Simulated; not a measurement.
# HoPt3, r2SCAN: a self-consistent calculation at fixed positions

Program: an electronic-structure code (development build), plane waves with its own PAW datasets. The cell is a known structure type with other elements put in, then strained and with its atoms displaced. It was generated, and needn't be a real material.

## Input

Lengths are in Å, energies in eV and positions fractional. Keys for the starting density, mixing and convergence are left out.

```yaml
crystal:
  lattice:
    - [4.117197, 6.9e-05, 0.002057]
    - [6.9e-05, 4.12706, 0.011751]
    - [0.002057, 0.011751, 4.124134]
  atoms:
    - { symbol: Ho, position: [0.970928, 0.036944, 0.018214] }
    - { symbol: Pt, position: [0.045103, 0.528682, 0.477774] }
    - { symbol: Pt, position: [0.497359, 0.040929, 0.490121] }
    - { symbol: Pt, position: [0.47455, 0.485154, 0.033007] }
kpoints:
  mp_grid: { grid: [5, 4, 5], shift: [0.5, 0.5, 0.5] }
magnetization:
  spin_polarized: false
scf:
  occupations: { method: methfessel_paxton, width: 0.069 }
  lower_state_search: standard
hamiltonian:
  pseudopotentials: { kind: paw }
  xc: r2scan
basis:
  ecutwfc: 500
```

## Result

- Free energy: -48941.0441 eV per cell, -12235.2610 eV per atom (its zero depends on the PAW datasets)
- Energy extrapolated to zero smearing: -48941.0415 eV per cell
- Valence electrons: 75
- k-points at the start of the run: 50
- Spin: not polarised

Electrons near each atom are the smooth valence density's integral over a sphere (radii in Å: Ho 1.40, Pt 1.40). The spheres may overlap, only waves up to 11 Å⁻¹ are summed, and the values aren't ionic charges.

| Atom | Electrons |
|---|---|
| Ho 1 | 19.13 |
| Pt 2 | 17.07 |
| Pt 3 | 17.07 |
| Pt 4 | 17.12 |

Long-wave Fourier components of the smooth valence density, as its integral over the cell times exp(-iG·r), in electrons:

| h k l | d, Å | Re | Im |
|---|---|---|---|
| 0 1 0 | 4.127 | 1.93 | -6.04 |
| 0 0 1 | 4.124 | 2.28 | -7.43 |
| 1 0 0 | 4.117 | 1.89 | -3.25 |
| 0 1 1 | 2.925 | 2.10 | -1.72 |
| 1 0 1 | 2.915 | 2.70 | 3.71 |
| 1 1 0 | 2.915 | 3.70 | 9.27 |
| 1 -1 0 | 2.915 | 1.94 | 4.27 |
| 1 0 -1 | 2.912 | 3.68 | 3.95 |
| 0 1 -1 | 2.909 | 3.01 | -4.71 |
| 1 1 1 | 2.386 | 35.6 | -5.59 |
| 1 -1 -1 | 2.384 | 34.1 | 7.64 |
| 1 -1 1 | 2.377 | 35.1 | 5.19 |
| 1 1 -1 | 2.375 | 33.4 | -2.78 |
| 0 2 0 | 2.063 | 27.4 | -8.77 |

This state isn't known to be the ground state.
